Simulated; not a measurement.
# H8Li2B2, PBE: a self-consistent calculation at fixed positions

Program: an electronic-structure code (development build), plane waves with its own PAW datasets. The cell matches entry 1528472 of the Crystallography Open Database, at 1.042 times its volume per atom.

## Input

Lengths are in Å, energies in eV and positions fractional. Keys for the starting density, mixing and convergence are left out.

```yaml
crystal:
  lattice:
    - [-6.538635, 0.0, 0.0]
    - [0.0, -2.690214, 2.68256]
    - [0.0, 2.690214, 2.68256]
  atoms:
    - { symbol: H, position: [0.75, 0.19602, 0.7549] }
    - { symbol: H, position: [0.25, 0.7549, 0.19602] }
    - { symbol: Li, position: [0.0, 0.0, 0.0] }
    - { symbol: Li, position: [0.5, 0.0, 0.0] }
    - { symbol: B, position: [0.75, 0.016, 0.48496] }
    - { symbol: B, position: [0.25, 0.48496, 0.016] }
    - { symbol: H, position: [0.90376, 0.82263, 0.47225] }
    - { symbol: H, position: [0.09624, 0.47225, 0.82263] }
    - { symbol: H, position: [0.59624, 0.82263, 0.47225] }
    - { symbol: H, position: [0.40376, 0.47225, 0.82263] }
    - { symbol: H, position: [0.75, 0.2399, 0.25086] }
    - { symbol: H, position: [0.25, 0.25086, 0.2399] }
kpoints:
  mp_grid: { grid: [3, 5, 5], shift: [0.5, 0.0, 0.0] }
magnetization:
  spin_polarized: false
scf:
  occupations: { method: fermi_dirac }
  lower_state_search: "off"
hamiltonian:
  pseudopotentials: { kind: paw }
  xc: pbe
basis:
  ecutwfc: 420
```

## Result

- Free energy: -851.8509 eV per cell, -70.9876 eV per atom (its zero depends on the PAW datasets)
- Energy extrapolated to zero smearing: -851.8509 eV per cell
- Valence electrons: 20
- k-points at the start of the run: 18
- Spin: not polarised

Electrons near each atom are the smooth valence density's integral over a sphere (radii in Å: H 0.66, Li 1.40, B 1.15). The spheres may overlap, only waves up to 11 Å⁻¹ are summed, and the values aren't ionic charges.

| Atom | Electrons |
|---|---|
| H 1 | 0.78 |
| H 2 | 0.78 |
| Li 3 | 2.74 |
| Li 4 | 2.74 |
| B 5 | 3.56 |
| B 6 | 3.56 |
| H 7 | 0.76 |
| H 8 | 0.76 |
| H 9 | 0.76 |
| H 10 | 0.76 |
| H 11 | 0.77 |
| H 12 | 0.77 |

Long-wave Fourier components of the smooth valence density, as its integral over the cell times exp(-iG·r), in electrons:

| h k l | d, Å | Re | Im |
|---|---|---|---|
| 0 0 1 | 3.799 | 3.57 | -0.82 |
| 0 1 0 | 3.799 | 3.57 | -0.82 |
| 1 0 1 | 3.285 | -0.56 | -4.86 |
| 1 0 -1 | 3.285 | 0.56 | -4.86 |
| 1 1 0 | 3.285 | 0.56 | 4.86 |
| 1 -1 0 | 3.285 | -0.56 | 4.86 |
| 2 0 0 | 3.269 | -1.41 | 0.00 |
| 0 1 -1 | 2.690 | -0.28 | 0.00 |
| 0 1 1 | 2.683 | 0.35 | -2.18 |
| 1 1 -1 | 2.488 | 1.07 | 0.00 |
| 1 -1 1 | 2.488 | -1.07 | 0.00 |
| 2 0 1 | 2.478 | 2.89 | 1.66 |
| 2 0 -1 | 2.478 | 2.89 | -1.66 |
| 2 1 0 | 2.478 | 2.89 | 1.66 |

This state isn't known to be the ground state.
